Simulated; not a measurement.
# Na6O5Pb, PBE: a self-consistent calculation at fixed positions

Program: an electronic-structure code (development build), plane waves with its own PAW datasets. The cell is strained, with displaced atoms. It was generated, and needn't be a real material.

## Input

Lengths are in Å, energies in eV and positions fractional. Keys for the starting density, mixing and convergence are left out.

```yaml
crystal:
  lattice:
    - [0.083397, -0.110999, 5.648595]
    - [4.011251, -3.858948, 2.959394]
    - [3.801258, 3.732352, -2.843479]
  atoms:
    - { symbol: Na, position: [0.244096, 0.00973, 0.59983] }
    - { symbol: Na, position: [0.282424, 0.42558, 0.021671] }
    - { symbol: Na, position: [0.659322, 0.027984, 0.377175] }
    - { symbol: Na, position: [0.695729, 0.607867, 0.98696] }
    - { symbol: O, position: [0.972881, 0.290267, 0.239084] }
    - { symbol: O, position: [0.303382, 0.724517, 0.289607] }
    - { symbol: O, position: [0.019902, 0.73468, 0.748537] }
    - { symbol: O, position: [0.705469, 0.258166, 0.729502] }
    - { symbol: O, position: [0.475802, 0.991835, 0.002968] }
    - { symbol: Na, position: [0.770067, 0.516466, 0.471427] }
    - { symbol: Na, position: [0.243843, 0.499113, 0.513031] }
    - { symbol: Pb, position: [0.07491, 0.992461, 0.021776] }
kpoints:
  mp_grid: { grid: [4, 4, 4], shift: [0.5, 0.0, 0.5] }
magnetization:
  spin_polarized: false
scf:
  occupations: { method: fermi_dirac }
  lower_state_search: "off"
hamiltonian:
  pseudopotentials: { kind: paw }
  xc: pbe
basis:
  ecutwfc: 420
```

## Result

- Free energy: -23662.7729 eV per cell, -1971.8977 eV per atom (its zero depends on the PAW datasets)
- Energy extrapolated to zero smearing: -23662.7728 eV per cell
- Valence electrons: 98
- k-points at the start of the run: 32
- Spin: not polarised

Electrons near each atom are the smooth valence density's integral over a sphere (radii in Å: Na 1.40, O 0.95, Pb 1.40). The spheres may overlap, only waves up to 11 Å⁻¹ are summed, and the values aren't ionic charges.

| Atom | Electrons |
|---|---|
| Na 1 | 8.49 |
| Na 2 | 8.50 |
| Na 3 | 8.63 |
| Na 4 | 8.59 |
| O 5 | 5.67 |
| O 6 | 5.68 |
| O 7 | 5.64 |
| O 8 | 5.61 |
| O 9 | 5.63 |
| Na 10 | 8.69 |
| Na 11 | 8.64 |
| Pb 12 | 12.37 |

Long-wave Fourier components of the smooth valence density, as the integral over the cell of the density times exp(-iG·r), in electrons:

| h k l | d, Å | Re | Im |
|---|---|---|---|
| 0 1 0 | 5.487 | 0.27 | 1.20 |
| 0 0 1 | 5.313 | 2.77 | -3.43 |
| 1 1 0 | 4.637 | 4.74 | -5.24 |
| 1 1 -1 | 4.592 | 6.32 | -6.51 |
| 1 0 -1 | 4.513 | 1.85 | -5.28 |
| 1 0 0 | 4.420 | 4.29 | -6.53 |
| 0 1 1 | 3.903 | 4.48 | 1.97 |
| 0 1 -1 | 3.736 | 6.87 | 1.17 |
| 1 2 0 | 3.039 | 4.91 | -4.58 |
| 1 2 -1 | 2.986 | -8.55 | -4.36 |
| 1 1 1 | 2.931 | -3.26 | -1.63 |
| 1 -1 -1 | 2.921 | -2.26 | -3.75 |
| 1 0 -2 | 2.913 | 8.41 | -0.66 |
| 1 1 -2 | 2.897 | -4.67 | -2.19 |

This state isn't known to be the ground state.
